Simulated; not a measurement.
# SmCu4, a composed functional: a self-consistent calculation at fixed positions

Program: an electronic-structure code (development build), plane waves with its own PAW datasets. The cell is a crystal's, with a point defect. It was generated, and needn't be a real material.

## Input

Lengths are in Å, energies in eV and positions fractional. Keys for the starting density, mixing and convergence are left out.

```yaml
crystal:
  lattice:
    - [2.582589, 4.392396, -0.023917]
    - [-2.443795, 4.312264, 0.028585]
    - [-0.042413, 0.002177, 4.000876]
  atoms:
    - { symbol: Sm, position: [0.994023, 0.011432, 0.004326] }
    - { symbol: Cu, position: [0.333678, 0.274301, 0.070421] }
    - { symbol: Cu, position: [0.664282, 0.661346, 0.04471] }
    - { symbol: Cu, position: [0.448199, 0.562868, 0.462695] }
    - { symbol: Cu, position: [0.02243, 0.489892, 0.476431] }
kpoints:
  mp_grid: { grid: [4, 4, 5], shift: [0.0, 0.5, 0.5] }
magnetization:
  spin_polarized: false
scf:
  occupations: { method: fermi_dirac }
  lower_state_search: standard
hamiltonian:
  pseudopotentials: { kind: paw }
  xc: { exchange: r2scan, correlation: pbesol }
basis:
  ecutwfc: 500
```

## Result

- Free energy: -34806.6599 eV per cell, -6961.3320 eV per atom (its zero depends on the PAW datasets)
- Energy extrapolated to zero smearing: -34806.5599 eV per cell
- Valence electrons: 92
- k-points at the start of the run: 40
- Spin: not polarised

Electrons near each atom are the smooth valence density's integral over a sphere (radii in Å: Sm 1.40, Cu 1.40). The spheres may overlap, only waves up to 11 Å⁻¹ are summed, and the values aren't ionic charges.

| Atom | Electrons |
|---|---|
| Sm 1 | 13.78 |
| Cu 2 | 18.73 |
| Cu 3 | 18.75 |
| Cu 4 | 18.68 |
| Cu 5 | 18.74 |

Long-wave Fourier components of the smooth valence density, as the integral over the cell of the density times exp(-iG·r), in electrons:

| h k l | d, Å | Re | Im |
|---|---|---|---|
| 1 0 0 | 4.412 | -4.70 | -7.39 |
| 1 1 0 | 4.351 | -9.13 | -4.63 |
| 0 1 0 | 4.292 | -31.7 | 2.21 |
| 0 0 1 | 4.000 | 9.38 | -18.0 |
| 1 0 -1 | 2.990 | -2.57 | 1.49 |
| 0 1 1 | 2.954 | 24.9 | 1.84 |
| 1 1 1 | 2.947 | -7.48 | 0.58 |
| 1 1 -1 | 2.942 | -7.94 | -9.79 |
| 1 0 1 | 2.938 | -9.19 | 13.4 |
| 0 1 -1 | 2.899 | 27.7 | -14.3 |
| 2 1 0 | 2.547 | 7.16 | 5.18 |
| 1 -1 0 | 2.512 | 29.7 | 7.18 |
| 1 2 0 | 2.478 | 31.2 | 15.0 |
| 2 0 0 | 2.206 | 15.6 | 4.31 |

This state isn't known to be the ground state. Spin polarisation was switched off, and a magnetic state may lie much lower.
